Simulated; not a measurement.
# NC3SH5, r2SCAN: a self-consistent calculation at fixed positions

Program: an electronic-structure code (development build), plane waves with its own PAW datasets. The system is an isolated atom, molecule or cluster in a periodic box.

## Input

Lengths are in Å, energies in eV and positions fractional. Keys for the starting density, mixing and convergence are left out.

```yaml
crystal:
  lattice:
    - [11.131009, 0.0, 0.0]
    - [0.0, 12.756147, 0.0]
    - [0.0, 0.0, 11.644337]
  atoms:
    - { symbol: "N", position: [0.421801143, 0.529808891, 0.494093651] }
    - { symbol: C, position: [0.448687179, 0.444961717, 0.445223903] }
    - { symbol: C, position: [0.574635173, 0.408213996, 0.427011773] }
    - { symbol: C, position: [0.5125617, 0.603417224, 0.53918522] }
    - { symbol: S, position: [0.484395071, 0.67307179, 0.641856441] }
    - { symbol: H, position: [0.374660037, 0.395308361, 0.412321896] }
    - { symbol: H, position: [0.6158384, 0.447084996, 0.358143559] }
    - { symbol: H, position: [0.625339963, 0.42467816, 0.504035973] }
    - { symbol: H, position: [0.577726307, 0.32692821, 0.41031637] }
    - { symbol: H, position: [0.598429418, 0.603163577, 0.498916225] }
kpoints:
  mp_grid: { grid: [1, 1, 1], shift: [0.0, 0.0, 0.0] }
magnetization:
  spin_polarized: false
scf:
  occupations: { method: fermi_dirac }
  lower_state_search: "off"
hamiltonian:
  pseudopotentials: { kind: paw }
  xc: r2scan
basis:
  ecutwfc: 500
```

## Result

- Free energy: -2123.7992 eV per cell, -212.3799 eV per atom (its zero depends on the PAW datasets)
- Energy extrapolated to zero smearing: -2123.7992 eV per cell
- Valence electrons: 28
- k-points at the start of the run: 1
- Spin: not polarised

Electrons near each atom are the smooth valence density's integral over a sphere (radii in Å: N 1.02, C 1.06, S 1.32, H 0.66). The spheres may overlap, only waves up to 11 Å⁻¹ are summed, and the values aren't ionic charges.

| Atom | Electrons |
|---|---|
| N 1 | 5.43 |
| C 2 | 4.86 |
| C 3 | 4.79 |
| C 4 | 4.61 |
| S 5 | 5.82 |
| H 6 | 0.86 |
| H 7 | 0.92 |
| H 8 | 0.89 |
| H 9 | 0.92 |
| H 10 | 0.91 |

Long-wave Fourier components of the smooth valence density, as its integral over the cell times exp(-iG·r), in electrons:

| h k l | d, Å | Re | Im |
|---|---|---|---|
| 0 1 0 | 12.756 | -21.2 | 3.46 |
| 0 0 1 | 11.644 | -23.4 | 0.60 |
| 1 0 0 | 11.131 | -24.4 | -0.53 |
| 0 1 1 | 8.600 | 11.8 | -0.66 |
| 0 1 -1 | 8.600 | 25.0 | -3.20 |
| 1 1 0 | 8.387 | 19.8 | -2.85 |
| 1 -1 0 | 8.387 | 16.9 | 4.43 |
| 1 0 1 | 8.046 | 21.4 | -0.41 |
| 1 0 -1 | 8.046 | 19.4 | 1.62 |
| 1 1 1 | 6.805 | -11.7 | 0.30 |
| 1 1 -1 | 6.805 | -22.3 | 2.21 |
| 1 -1 1 | 6.805 | -21.3 | -3.68 |
| 1 -1 -1 | 6.805 | -8.27 | -2.41 |
| 0 2 0 | 6.378 | 7.68 | -1.77 |

This state isn't known to be the ground state.
